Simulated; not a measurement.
# K2Gd2Zn2Se6, r2SCAN +U: a self-consistent calculation at fixed positions

Program: an electronic-structure code (development build), plane waves with its own PAW datasets. The cell is a known structure type with other elements put in, then strained and with its atoms displaced. It was generated, and needn't be a real material.

## Input

Lengths are in Å, energies in eV and positions fractional. Keys for the starting density, mixing and convergence are left out.

```yaml
crystal:
  lattice:
    - [4.240064, -0.030042, -0.029797]
    - [2.176842, -7.849525, -0.113515]
    - [0.078696, -0.13773, -10.666411]
  atoms:
    - { symbol: K, position: [0.771675, 0.52366, 0.774129] }
    - { symbol: K, position: [0.2858, 0.510656, 0.264538] }
    - { symbol: Gd, position: [0.017858, 0.987156, 0.994344] }
    - { symbol: Gd, position: [0.00599, 0.015123, 0.494896] }
    - { symbol: Zn, position: [0.510678, 0.070488, 0.756337] }
    - { symbol: Zn, position: [0.523873, 0.935391, 0.244775] }
    - { symbol: Se, position: [0.347636, 0.247311, 0.941743] }
    - { symbol: Se, position: [0.568887, 0.762701, 0.435228] }
    - { symbol: Se, position: [0.586523, 0.769743, 0.04214] }
    - { symbol: Se, position: [0.400848, 0.213287, 0.573464] }
    - { symbol: Se, position: [0.05545, 0.880063, 0.770297] }
    - { symbol: Se, position: [0.914019, 0.112487, 0.256465] }
kpoints:
  mp_grid: { grid: [5, 3, 2], shift: [0.5, 0.5, 0.5] }
magnetization:
  spin_polarized: false
scf:
  occupations: { method: fermi_dirac, width: 0.0242 }
hamiltonian:
  pseudopotentials: { kind: paw }
  xc: r2scan
  hubbard:
    projectors: all-electron-ortho-atomic
    sites: [{ species: Zn, l: d, u_eff: 8.87 }]
total_charge: 1
basis:
  ecutwfc: 500
```

## Result

- Free energy: -61303.9421 eV per cell, -5108.6618 eV per atom (its zero depends on the PAW datasets)
- Energy extrapolated to zero smearing: -61303.9331 eV per cell
- Valence electrons: 173
- k-points at the start of the run: 15
- Spin: not polarised

Electrons near each atom are the smooth valence density's integral over a sphere (radii in Å: K 1.40, Gd 1.40, Zn 1.40, Se 1.40). The spheres may overlap, only waves up to 11 Å⁻¹ are summed, and the values aren't ionic charges.

| Atom | Electrons |
|---|---|
| K 1 | 7.78 |
| K 2 | 7.78 |
| Gd 3 | 15.84 |
| Gd 4 | 15.80 |
| Zn 5 | 11.47 |
| Zn 6 | 11.29 |
| Se 7 | 14.99 |
| Se 8 | 15.05 |
| Se 9 | 15.11 |
| Se 10 | 15.20 |
| Se 11 | 15.17 |
| Se 12 | 15.15 |

Eigenvalues of the Hubbard occupation matrices (for one spin):

- Zn 5 3d: 1.00 1.00 1.00 1.00 1.00
- Zn 6 3d: 1.00 1.00 1.00 1.00 1.00

Long-wave Fourier components of the smooth valence density, as its integral over the cell times exp(-iG·r), in electrons:

| h k l | d, Å | Re | Im |
|---|---|---|---|
| 0 0 1 | 10.663 | 4.02 | 2.16 |
| 0 1 0 | 7.832 | 66.0 | 1.88 |
| 0 1 1 | 6.390 | 9.14 | 4.22 |
| 0 1 -1 | 6.237 | -10.9 | 3.95 |
| 0 0 2 | 5.332 | 7.74 | 11.6 |
| 0 1 2 | 4.460 | 0.29 | 1.15 |
| 0 1 -2 | 4.356 | 11.7 | 1.55 |
| 1 1 0 | 4.107 | -2.06 | -2.58 |
| 1 0 0 | 4.078 | -11.4 | -3.53 |
| 0 2 0 | 3.916 | 3.32 | -4.23 |
| 1 1 1 | 3.859 | -18.6 | -6.55 |
| 1 0 1 | 3.818 | 13.4 | 1.48 |
| 1 1 -1 | 3.807 | 12.5 | 7.22 |
| 1 0 -1 | 3.800 | -7.30 | -5.07 |

This state isn't known to be the ground state.
